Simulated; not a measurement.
# O6VSr2Ni, PBE: a self-consistent calculation at fixed positions

Program: an electronic-structure code (development build), plane waves with its own PAW datasets. The cell is a known structure type with other elements put in, then strained and with its atoms displaced. It was generated, and needn't be a real material.

## Input

Lengths are in Å, energies in eV and positions fractional. Keys for the starting density, mixing and convergence are left out.

```yaml
crystal:
  lattice:
    - [-0.065357, 5.495608, 0.023282]
    - [5.533969, -0.065357, 0.046992]
    - [2.700849, 2.69855, -3.848879]
  atoms:
    - { symbol: O, position: [0.220384, 0.276598, 0.016195] }
    - { symbol: O, position: [0.271594, 0.781723, 0.003788] }
    - { symbol: O, position: [0.79004, 0.731903, 0.988726] }
    - { symbol: O, position: [0.71617, 0.243353, 0.003] }
    - { symbol: O, position: [0.262887, 0.24413, 0.486411] }
    - { symbol: O, position: [0.752231, 0.743631, 0.516551] }
    - { symbol: V, position: [0.506382, 0.477447, 0.006084] }
    - { symbol: Sr, position: [0.747444, 0.25329, 0.490008] }
    - { symbol: Sr, position: [0.247394, 0.750581, 0.502855] }
    - { symbol: Ni, position: [0.995302, 0.99431, 0.014588] }
kpoints:
  mp_grid: { grid: [4, 4, 5], shift: [0.5, 0.5, 0.5] }
magnetization:
  spin_polarized: false
scf:
  occupations: { method: gaussian, width: 0.0967 }
  lower_state_search: "off"
hamiltonian:
  pseudopotentials: { kind: paw }
  xc: pbe
basis:
  ecutwfc: 420
```

## Result

- Free energy: -19252.1229 eV per cell, -1925.2123 eV per atom (its zero depends on the PAW datasets)
- Energy extrapolated to zero smearing: -19252.1149 eV per cell
- Valence electrons: 87
- k-points at the start of the run: 40
- Spin: not polarised

Electrons near each atom are the smooth valence density's integral over a sphere (radii in Å: O 0.95, V 1.40, Sr 1.40, Ni 1.38). The spheres may overlap, only waves up to 11 Å⁻¹ are summed, and the values aren't ionic charges.

| Atom | Electrons |
|---|---|
| O 1 | 5.68 |
| O 2 | 5.62 |
| O 3 | 5.65 |
| O 4 | 5.72 |
| O 5 | 5.67 |
| O 6 | 5.67 |
| V 7 | 13.66 |
| Sr 8 | 8.07 |
| Sr 9 | 8.07 |
| Ni 10 | 18.17 |

Long-wave Fourier components of the smooth valence density, as its integral over the cell times exp(-iG·r), in electrons:

| h k l | d, Å | Re | Im |
|---|---|---|---|
| 0 1 0 | 4.543 | 5.05 | -0.86 |
| 1 0 0 | 4.504 | 5.42 | 0.69 |
| 0 1 1 | 4.470 | 2.81 | -1.89 |
| 1 0 1 | 4.467 | 4.72 | -0.25 |
| 1 -1 0 | 3.946 | 21.7 | -4.35 |
| 0 0 1 | 3.884 | 22.4 | -2.28 |
| 1 1 1 | 3.853 | 21.9 | -0.14 |
| 1 -1 1 | 2.776 | 20.0 | -2.73 |
| 0 2 1 | 2.766 | 21.1 | 4.23 |
| 1 1 0 | 2.760 | 20.0 | 1.93 |
| 1 -1 -1 | 2.760 | 19.6 | -0.42 |
| 2 0 1 | 2.747 | 21.2 | -1.54 |
| 1 1 2 | 2.711 | 19.7 | -0.59 |
| 1 -2 0 | 2.383 | 1.72 | 1.53 |

This state isn't known to be the ground state.
